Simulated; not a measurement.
# PdRb2Cl6, a composed functional: a self-consistent calculation at fixed positions

Program: an electronic-structure code (development build), plane waves with its own PAW datasets. The cell is disordered. It was generated, and needn't be a real material.

## Input

Lengths are in Å, energies in eV and positions fractional. Keys for the starting density, mixing and convergence are left out.

```yaml
crystal:
  lattice:
    - [6.459951, 0.291146, 0.403595]
    - [0.180346, 6.203298, 0.164174]
    - [-0.280325, 0.609054, 6.764177]
  atoms:
    - { symbol: Pd, position: [0.688701, 0.501054, 0.828075] }
    - { symbol: Rb, position: [0.736001, 0.813141, 0.34631] }
    - { symbol: Rb, position: [0.256588, 0.409719, 0.52809] }
    - { symbol: Cl, position: [0.018816, 0.710682, 0.942368] }
    - { symbol: Cl, position: [0.50113, 0.957773, 0.808787] }
    - { symbol: Cl, position: [0.452955, 0.232597, 0.098215] }
    - { symbol: Cl, position: [0.766791, 0.287176, 0.491383] }
    - { symbol: Cl, position: [0.375041, 0.651183, 0.073177] }
    - { symbol: Cl, position: [0.929693, 0.106448, 0.817185] }
kpoints:
  mp_grid: { grid: [3, 3, 3], shift: [0.0, 0.5, 0.5] }
magnetization:
  spin_polarized: false
scf:
  occupations: { method: cold, width: 0.1139 }
  lower_state_search: "off"
hamiltonian:
  pseudopotentials: { kind: paw }
  xc: { exchange: pbe, correlation: lyp }
basis:
  ecutwfc: 420
```

## Result

- Free energy: -19992.6661 eV per cell, -2221.4073 eV per atom (its zero depends on the PAW datasets)
- Energy extrapolated to zero smearing: -19992.6665 eV per cell
- Valence electrons: 78
- k-points at the start of the run: 14
- Spin: not polarised

Electrons near each atom are the smooth valence density's integral over a sphere (radii in Å: Pd 1.40, Rb 1.40, Cl 1.28). The spheres may overlap, only waves up to 11 Å⁻¹ are summed, and the values aren't ionic charges.

| Atom | Electrons |
|---|---|
| Pd 1 | 16.86 |
| Rb 2 | 7.44 |
| Rb 3 | 7.43 |
| Cl 4 | 6.09 |
| Cl 5 | 6.08 |
| Cl 6 | 6.08 |
| Cl 7 | 6.15 |
| Cl 8 | 6.10 |
| Cl 9 | 6.06 |

Long-wave Fourier components of the smooth valence density, as the integral over the cell of the density times exp(-iG·r), in electrons:

| h k l | d, Å | Re | Im |
|---|---|---|---|
| 0 0 1 | 6.752 | 11.1 | 16.5 |
| 1 0 0 | 6.460 | -11.1 | 17.0 |
| 0 1 0 | 6.151 | -14.4 | -0.61 |
| 0 1 1 | 4.827 | 1.78 | 2.13 |
| 1 0 1 | 4.706 | -15.1 | 0.81 |
| 1 0 -1 | 4.630 | 4.92 | -1.81 |
| 1 1 0 | 4.627 | 3.75 | -1.72 |
| 0 1 -1 | 4.311 | -5.28 | 14.9 |
| 1 -1 0 | 4.300 | 4.77 | -5.18 |
| 1 1 1 | 4.002 | 20.4 | 2.99 |
| 1 -1 -1 | 3.744 | -9.17 | -10.9 |
| 1 1 -1 | 3.655 | -8.18 | -10.1 |
| 1 -1 1 | 3.520 | 7.22 | -13.0 |
| 0 0 2 | 3.376 | 0.78 | 15.0 |

This state isn't known to be the ground state.
